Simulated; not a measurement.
# SnMn3N, HSE06: a self-consistent calculation at fixed positions

Program: an electronic-structure code (development build), plane waves with its own PAW datasets. The cell is strained, with displaced atoms. It was generated, and needn't be a real material.

## Input

Lengths are in Å, energies in eV and positions fractional. Keys for the starting density, mixing and convergence are left out.

```yaml
crystal:
  lattice:
    - [4.047052, 0.015173, -0.032632]
    - [0.015173, 4.093237, 0.012957]
    - [-0.032632, 0.012957, 3.994692]
  atoms:
    - { symbol: Sn, position: [0.048599, 0.023056, 0.006543] }
    - { symbol: Mn, position: [0.978397, 0.528894, 0.583755], spin: 4.5 }
    - { symbol: Mn, position: [0.519191, 0.005597, 0.462933], spin: -4.5 }
    - { symbol: Mn, position: [0.480634, 0.454631, 0.011956], spin: 4.5 }
    - { symbol: "N", position: [0.443299, 0.533782, 0.557062] }
kpoints:
  mp_grid: { grid: [5, 5, 5], shift: [0, 0, 0] }
magnetization:
  spin_polarized: true
scf:
  occupations: { method: fermi_dirac, width: 0.0208 }
hamiltonian:
  pseudopotentials: { kind: paw }
  xc: hse06
basis:
  ecutwfc: 420
```

## Result

- Free energy: -18105.8417 eV per cell, -3621.1683 eV per atom (its zero depends on the PAW datasets)
- Energy extrapolated to zero smearing: -18105.8413 eV per cell
- Valence electrons: 64
- k-points at the start of the run: 63
- Spin: collinear
- Total spin moment of the cell: about 3.8 μB

Electrons near each atom are the smooth valence density's integral over a sphere (radii in Å: Sn 1.40, Mn 1.40, N 1.02). The spheres may overlap, only waves up to 11 Å⁻¹ are summed, and the values aren't ionic charges. The spin moments are the program's own, from other spheres that don't overlap.

| Atom | Electrons | Spin moment, μB |
|---|---|---|
| Sn 1 | 12.66 | -0.03 |
| Mn 2 | 14.76 | 3.32 |
| Mn 3 | 14.61 | -3.48 |
| Mn 4 | 14.89 | 3.26 |
| N 5 | 5.13 | -0.04 |

Long-wave Fourier components of the smooth valence density, as its integral over the cell times exp(-iG·r), in electrons:

| h k l | d, Å | Re | Im |
|---|---|---|---|
| 0 1 0 | 4.093 | -5.19 | -2.28 |
| 1 0 0 | 4.047 | -6.07 | -2.87 |
| 0 0 1 | 3.994 | -3.73 | 3.35 |
| 1 1 0 | 2.889 | -0.46 | 3.13 |
| 0 1 1 | 2.868 | -1.62 | -14.0 |
| 1 -1 0 | 2.867 | 0.86 | -3.37 |
| 1 0 -1 | 2.866 | 1.69 | -11.6 |
| 0 1 -1 | 2.849 | 1.41 | 2.22 |
| 1 0 1 | 2.820 | 1.23 | 1.85 |
| 1 1 -1 | 2.349 | 26.9 | 0.92 |
| 1 -1 -1 | 2.347 | 27.5 | 0.04 |
| 1 1 1 | 2.333 | 27.0 | -3.58 |
| 1 -1 1 | 2.312 | 28.8 | -4.38 |
| 0 2 0 | 2.046 | 28.5 | -1.56 |

This state isn't known to be the ground state.
